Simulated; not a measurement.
# Ni2Cr4O8, LDA: a self-consistent calculation at fixed positions

Program: an electronic-structure code (development build), plane waves with its own PAW datasets. The cell is a known structure type with other elements put in, at an estimated volume. It was generated, and needn't be a real material.

## Input

Lengths are in Å, energies in eV and positions fractional. Keys for the starting density, mixing and convergence are left out.

```yaml
crystal:
  lattice:
    - [0.0, 3.865693, 3.865693]
    - [3.865693, 0.0, 3.865693]
    - [3.865693, 3.865693, 0.0]
  atoms:
    - { symbol: Ni, position: [0.125, 0.125, 0.125] }
    - { symbol: Ni, position: [0.875, 0.875, 0.875] }
    - { symbol: Cr, position: [0.5, 0.5, 0.5] }
    - { symbol: Cr, position: [0.0, 0.5, 0.5] }
    - { symbol: Cr, position: [0.5, 0.5, 0.0] }
    - { symbol: Cr, position: [0.5, 0.0, 0.5] }
    - { symbol: O, position: [0.264, 0.264, 0.264] }
    - { symbol: O, position: [0.292, 0.736, 0.736] }
    - { symbol: O, position: [0.264, 0.264, 0.708] }
    - { symbol: O, position: [0.736, 0.292, 0.736] }
    - { symbol: O, position: [0.708, 0.264, 0.264] }
    - { symbol: O, position: [0.736, 0.736, 0.736] }
    - { symbol: O, position: [0.264, 0.708, 0.264] }
    - { symbol: O, position: [0.736, 0.736, 0.292] }
kpoints:
  mp_grid: { grid: [4, 4, 4], shift: [0.0, 0.0, 0.0] }
magnetization:
  spin_polarized: false
scf:
  occupations: { method: fermi_dirac, width: 0.0177 }
  lower_state_search: "off"
hamiltonian:
  pseudopotentials: { kind: paw }
  xc: lda
basis:
  ecutwfc: 420
```

## Result

- Free energy: -29279.5025 eV per cell, -2091.3930 eV per atom (its zero depends on the PAW datasets)
- Energy extrapolated to zero smearing: -29279.4929 eV per cell
- Valence electrons: 140
- k-points at the start of the run: 8
- Spin: not polarised

Electrons near each atom are the smooth valence density's integral over a sphere (radii in Å: Ni 1.38, Cr 1.40, O 0.95). The spheres may overlap, only waves up to 11 Å⁻¹ are summed, and the values aren't ionic charges.

| Atom | Electrons |
|---|---|
| Ni 1 | 18.61 |
| Ni 2 | 18.61 |
| Cr 3 | 16.00 |
| Cr 4 | 16.00 |
| Cr 5 | 16.00 |
| Cr 6 | 16.00 |
| O 7 | 5.91 |
| O 8 | 5.91 |
| O 9 | 5.91 |
| O 10 | 5.91 |
| O 11 | 5.91 |
| O 12 | 5.91 |
| O 13 | 5.91 |
| O 14 | 5.91 |

Long-wave Fourier components of the smooth valence density, as its integral over the cell times exp(-iG·r), in electrons:

| h k l | d, Å | Re | Im |
|---|---|---|---|
| 0 1 0 | 4.464 | -6.11 | 0.00 |
| 1 0 0 | 4.464 | -6.11 | 0.00 |
| 1 1 1 | 4.464 | 6.11 | 0.00 |
| 0 0 1 | 4.464 | -6.11 | 0.00 |
| 1 -1 0 | 2.733 | 26.9 | 0.00 |
| 0 1 -1 | 2.733 | 26.9 | 0.00 |
| 1 0 -1 | 2.733 | 26.9 | 0.00 |
| 1 2 1 | 2.733 | -26.9 | 0.00 |
| 2 1 1 | 2.733 | -26.9 | 0.00 |
| 1 1 2 | 2.733 | -26.9 | 0.00 |
| 0 2 1 | 2.331 | -30.8 | 0.00 |
| 1 2 0 | 2.331 | -30.8 | 0.00 |
| 1 -1 1 | 2.331 | 30.8 | 0.00 |
| 1 -1 -1 | 2.331 | 30.8 | 0.00 |

This state isn't known to be the ground state.
